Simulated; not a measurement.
# NHgBr6Cs2, PBE: a self-consistent calculation at fixed positions

Program: an electronic-structure code (development build), plane waves with its own PAW datasets. The cell is a known structure type with other elements put in, at an estimated volume. It was generated, and needn't be a real material.

## Input

Lengths are in Å, energies in eV and positions fractional. Keys for the starting density, mixing and convergence are left out.

```yaml
crystal:
  lattice:
    - [0.0, 7.556005, 0.0]
    - [7.556005, 0.0, 0.0]
    - [3.778003, 3.778003, -5.527718]
  atoms:
    - { symbol: "N", position: [0.0, 0.0, 0.0] }
    - { symbol: Hg, position: [0.5, 0.5, 0.0] }
    - { symbol: Br, position: [0.288, 0.288, 0.424] }
    - { symbol: Br, position: [0.712, 0.712, 0.576] }
    - { symbol: Cs, position: [0.75, 0.25, 0.5] }
    - { symbol: Cs, position: [0.25, 0.75, 0.5] }
    - { symbol: Br, position: [0.218, 0.218, 0.0] }
    - { symbol: Br, position: [0.218, 0.782, 0.0] }
    - { symbol: Br, position: [0.782, 0.782, 0.0] }
    - { symbol: Br, position: [0.782, 0.218, 0.0] }
kpoints:
  mp_grid: { grid: [3, 3, 3], shift: [0.0, 0.0, 0.0] }
magnetization:
  spin_polarized: false
scf:
  occupations: { method: fermi_dirac }
  lower_state_search: "off"
hamiltonian:
  pseudopotentials: { kind: paw }
  xc: pbe
basis:
  ecutwfc: 420
```

## Result

- Free energy: -42242.0119 eV per cell, -4224.2012 eV per atom (its zero depends on the PAW datasets)
- Energy extrapolated to zero smearing: -42241.9289 eV per cell
- Valence electrons: 85
- k-points at the start of the run: 6
- Spin: not polarised

Electrons near each atom are the smooth valence density's integral over a sphere (radii in Å: N 1.02, Hg 1.40, Br 1.40, Cs 1.40). The spheres may overlap, only waves up to 11 Å⁻¹ are summed, and the values aren't ionic charges.

| Atom | Electrons |
|---|---|
| N 1 | 4.24 |
| Hg 2 | 18.74 |
| Br 3 | 6.18 |
| Br 4 | 6.18 |
| Cs 5 | 6.68 |
| Cs 6 | 6.68 |
| Br 7 | 6.01 |
| Br 8 | 6.01 |
| Br 9 | 6.01 |
| Br 10 | 6.01 |

Long-wave Fourier components of the smooth valence density, as its integral over the cell times exp(-iG·r), in electrons:

| h k l | d, Å | Re | Im |
|---|---|---|---|
| 0 1 0 | 6.238 | -11.2 | 0.00 |
| 0 1 1 | 6.238 | -11.2 | 0.00 |
| 1 0 0 | 6.238 | -11.2 | 0.00 |
| 1 0 1 | 6.238 | -11.2 | 0.00 |
| 0 0 1 | 5.528 | 21.1 | 0.00 |
| 1 1 1 | 5.343 | 20.4 | 0.00 |
| 1 -1 0 | 5.343 | 20.4 | 0.00 |
| 1 1 2 | 3.842 | 20.6 | 0.00 |
| 1 1 0 | 3.842 | 20.6 | 0.00 |
| 1 -1 1 | 3.842 | 20.6 | 0.00 |
| 1 -1 -1 | 3.842 | 20.6 | 0.00 |
| 0 2 1 | 3.778 | 20.1 | 0.00 |
| 2 0 1 | 3.778 | 20.1 | 0.00 |
| 0 1 2 | 3.312 | -2.85 | 0.00 |

This state isn't known to be the ground state.
